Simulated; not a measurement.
# In4Ni2O8, RPBE: a self-consistent calculation at fixed positions

Program: an electronic-structure code (development build), plane waves with its own PAW datasets. The cell is a known structure type with other elements put in, at an estimated volume. It was generated, and needn't be a real material.

## Input

Lengths are in Å, energies in eV and positions fractional. Keys for the starting density, mixing and convergence are left out.

```yaml
crystal:
  lattice:
    - [5.10919751, 3.10362579, 0.0]
    - [5.10919751, -3.10362579, 0.0]
    - [0.1424777, 0.0, -7.77395935]
  atoms:
    - { symbol: In, position: [0.0, 0.0, 0.0] }
    - { symbol: In, position: [0.0506, 0.9494, 0.5] }
    - { symbol: In, position: [0.34068, 0.32648, 0.82233] }
    - { symbol: In, position: [0.67352, 0.65932, 0.17767] }
    - { symbol: Ni, position: [0.688, 0.6366, 0.6919] }
    - { symbol: Ni, position: [0.3634, 0.312, 0.3081] }
    - { symbol: O, position: [0.6401, 0.7421, 0.4901] }
    - { symbol: O, position: [0.2579, 0.3599, 0.5099] }
    - { symbol: O, position: [0.7957, 0.3297, 0.7127] }
    - { symbol: O, position: [0.6703, 0.2043, 0.2873] }
    - { symbol: O, position: [0.8826, 0.7226, 0.7833] }
    - { symbol: O, position: [0.2774, 0.1174, 0.2167] }
    - { symbol: O, position: [0.3989, 0.7685, 0.7993] }
    - { symbol: O, position: [0.2315, 0.6011, 0.2007] }
kpoints:
  mp_grid: { grid: [4, 4, 3], shift: [0.5, 0.5, 0.5] }
magnetization:
  spin_polarized: false
scf:
  occupations: { method: fermi_dirac }
  lower_state_search: "off"
hamiltonian:
  pseudopotentials: { kind: paw }
  xc: rpbe
basis:
  ecutwfc: 420
```

## Result

- Free energy: -38653.9244 eV per cell, -2760.9946 eV per atom (its zero depends on the PAW datasets)
- Energy extrapolated to zero smearing: -38653.7908 eV per cell
- Valence electrons: 136
- k-points at the start of the run: 16
- Spin: not polarised

Electrons near each atom are the smooth valence density's integral over a sphere (radii in Å: In 1.40, Ni 1.38, O 0.95). The spheres may overlap, only waves up to 11 Å⁻¹ are summed, and the values aren't ionic charges.

| Atom | Electrons |
|---|---|
| In 1 | 11.13 |
| In 2 | 11.07 |
| In 3 | 11.14 |
| In 4 | 11.14 |
| Ni 5 | 20.25 |
| Ni 6 | 20.25 |
| O 7 | 5.59 |
| O 8 | 5.59 |
| O 9 | 5.60 |
| O 10 | 5.60 |
| O 11 | 5.61 |
| O 12 | 5.61 |
| O 13 | 5.53 |
| O 14 | 5.53 |

Long-wave Fourier components of the smooth valence density, as its integral over the cell times exp(-iG·r), in electrons:

| h k l | d, Å | Re | Im |
|---|---|---|---|
| 0 0 1 | 7.774 | -10.2 | 0.00 |
| 0 1 0 | 5.305 | -12.2 | 1.73 |
| 1 0 0 | 5.305 | -12.2 | -1.73 |
| 1 1 0 | 5.108 | -7.60 | 0.00 |
| 0 1 1 | 4.401 | -14.2 | -5.74 |
| 1 0 1 | 4.401 | -14.2 | 5.74 |
| 0 1 -1 | 4.363 | 24.7 | 9.04 |
| 1 0 -1 | 4.363 | 24.7 | -9.04 |
| 1 1 1 | 4.306 | 26.3 | 0.00 |
| 1 1 -1 | 4.234 | -13.0 | 0.00 |
| 0 0 2 | 3.887 | -31.4 | 0.00 |
| 0 1 2 | 3.150 | 49.3 | 11.3 |
| 1 0 2 | 3.150 | 49.3 | -11.3 |
| 0 1 -2 | 3.121 | 7.33 | -0.02 |

This state isn't known to be the ground state.
